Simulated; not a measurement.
# CuSr11S12, PBE +U: a self-consistent calculation at fixed positions

Program: an electronic-structure code (development build), plane waves with its own PAW datasets. The cell is a crystal's, with a point defect. It was generated, and needn't be a real material.

## Input

Lengths are in Å, energies in eV and positions fractional. Keys for the starting density, mixing and convergence are left out.

```yaml
crystal:
  lattice:
    - [0.0, 6.10915446, 6.10915446]
    - [6.10915446, 0.0, 6.10915446]
    - [9.1637317, 9.1637317, 0.0]
  atoms:
    - { symbol: Cu, position: [0.0, 0.0, 0.0], spin: 1.0 }
    - { symbol: Sr, position: [0.0, 0.0, 0.333333333] }
    - { symbol: Sr, position: [0.0, 0.0, 0.666666667] }
    - { symbol: Sr, position: [0.0, 0.5, 0.0] }
    - { symbol: Sr, position: [0.0, 0.5, 0.333333333] }
    - { symbol: Sr, position: [0.0, 0.5, 0.666666667] }
    - { symbol: Sr, position: [0.5, 0.0, 0.0] }
    - { symbol: Sr, position: [0.5, 0.0, 0.333333333] }
    - { symbol: Sr, position: [0.5, 0.0, 0.666666667] }
    - { symbol: Sr, position: [0.5, 0.5, 0.0] }
    - { symbol: Sr, position: [0.5, 0.5, 0.333333333] }
    - { symbol: Sr, position: [0.5, 0.5, 0.666666667] }
    - { symbol: S, position: [0.25, 0.25, 0.166666667] }
    - { symbol: S, position: [0.25, 0.25, 0.5] }
    - { symbol: S, position: [0.250075884, 0.250075884, 0.833282744] }
    - { symbol: S, position: [0.250075884, 0.749924116, 0.166717256] }
    - { symbol: S, position: [0.25, 0.75, 0.5] }
    - { symbol: S, position: [0.250075884, 0.749924116, 0.833282744] }
    - { symbol: S, position: [0.749924116, 0.250075884, 0.166717256] }
    - { symbol: S, position: [0.75, 0.25, 0.5] }
    - { symbol: S, position: [0.749924116, 0.250075884, 0.833282744] }
    - { symbol: S, position: [0.749924116, 0.749924116, 0.166717256] }
    - { symbol: S, position: [0.75, 0.75, 0.5] }
    - { symbol: S, position: [0.75, 0.75, 0.833333333] }
kpoints:
  mp_grid: { grid: [3, 3, 2], shift: [0.0, 0.0, 0.5] }
magnetization:
  spin_polarized: true
scf:
  occupations: { method: fermi_dirac, width: 0.0809 }
hamiltonian:
  pseudopotentials: { kind: paw }
  xc: pbe
  hubbard:
    projectors: all-electron-ortho-atomic
    sites: [{ species: Cu, l: d, u_eff: 2.02 }]
basis:
  ecutwfc: 420
```

## Result

- Free energy: -56481.4820 eV per cell, -2353.3951 eV per atom (its zero depends on the PAW datasets)
- Energy extrapolated to zero smearing: -56481.3882 eV per cell
- Valence electrons: 201
- k-points at the start of the run: 6
- Spin: collinear

Electrons near each atom are the smooth valence density's integral over a sphere (radii in Å: Cu 1.40, Sr 1.40, S 1.32). The spheres may overlap, only waves up to 11 Å⁻¹ are summed, and the values aren't ionic charges. The spin moments are the program's own, from other spheres that don't overlap.

| Atom | Electrons | Spin moment, μB |
|---|---|---|
| Cu 1 | 17.77 | 0.10 |
| Sr 2 | 8.00 | 0.00 |
| Sr 3 | 8.00 | 0.00 |
| Sr 4 | 8.00 | 0.00 |
| Sr 5 | 8.01 | 0.00 |
| Sr 6 | 8.01 | 0.00 |
| Sr 7 | 8.00 | 0.00 |
| Sr 8 | 8.01 | 0.00 |
| Sr 9 | 8.01 | 0.00 |
| Sr 10 | 8.01 | 0.00 |
| Sr 11 | 8.02 | 0.00 |
| Sr 12 | 8.02 | 0.00 |
| S 13 | 5.34 | 0.00 |
| S 14 | 5.34 | 0.00 |
| S 15 | 5.27 | 0.04 |
| S 16 | 5.27 | 0.04 |
| S 17 | 5.33 | 0.01 |
| S 18 | 5.27 | 0.04 |
| S 19 | 5.27 | 0.04 |
| S 20 | 5.33 | 0.01 |
| S 21 | 5.27 | 0.04 |
| S 22 | 5.27 | 0.04 |
| S 23 | 5.34 | 0.00 |
| S 24 | 5.34 | 0.00 |

Eigenvalues of the Hubbard occupation matrices (spin up; spin down):

- Cu 1 3d: 0.98 0.98 1.00 1.00 1.00; 0.93 0.93 1.00 1.00 1.00

Long-wave Fourier components of the smooth valence density, as its integral over the cell times exp(-iG·r), in electrons:

| h k l | d, Å | Re | Im |
|---|---|---|---|
| 0 0 1 | 10.581 | 9.35 | 0.00 |
| 1 1 1 | 7.482 | 9.57 | 0.00 |
| 0 1 1 | 7.054 | 9.59 | 0.00 |
| 1 0 1 | 7.054 | 9.59 | 0.00 |
| 0 1 0 | 7.054 | 9.61 | 0.00 |
| 1 0 0 | 7.054 | 9.61 | 0.00 |
| 1 1 2 | 6.109 | 9.73 | 0.00 |
| 1 1 0 | 6.109 | 9.68 | 0.00 |
| 0 0 2 | 5.291 | 9.84 | 0.00 |
| 0 1 2 | 5.133 | 9.83 | 0.00 |
| 1 0 2 | 5.133 | 9.83 | 0.00 |
| 0 1 -1 | 5.133 | 9.88 | 0.00 |
| 1 0 -1 | 5.133 | 9.88 | 0.00 |
| 1 1 3 | 4.320 | 9.99 | 0.00 |

This state isn't known to be the ground state.
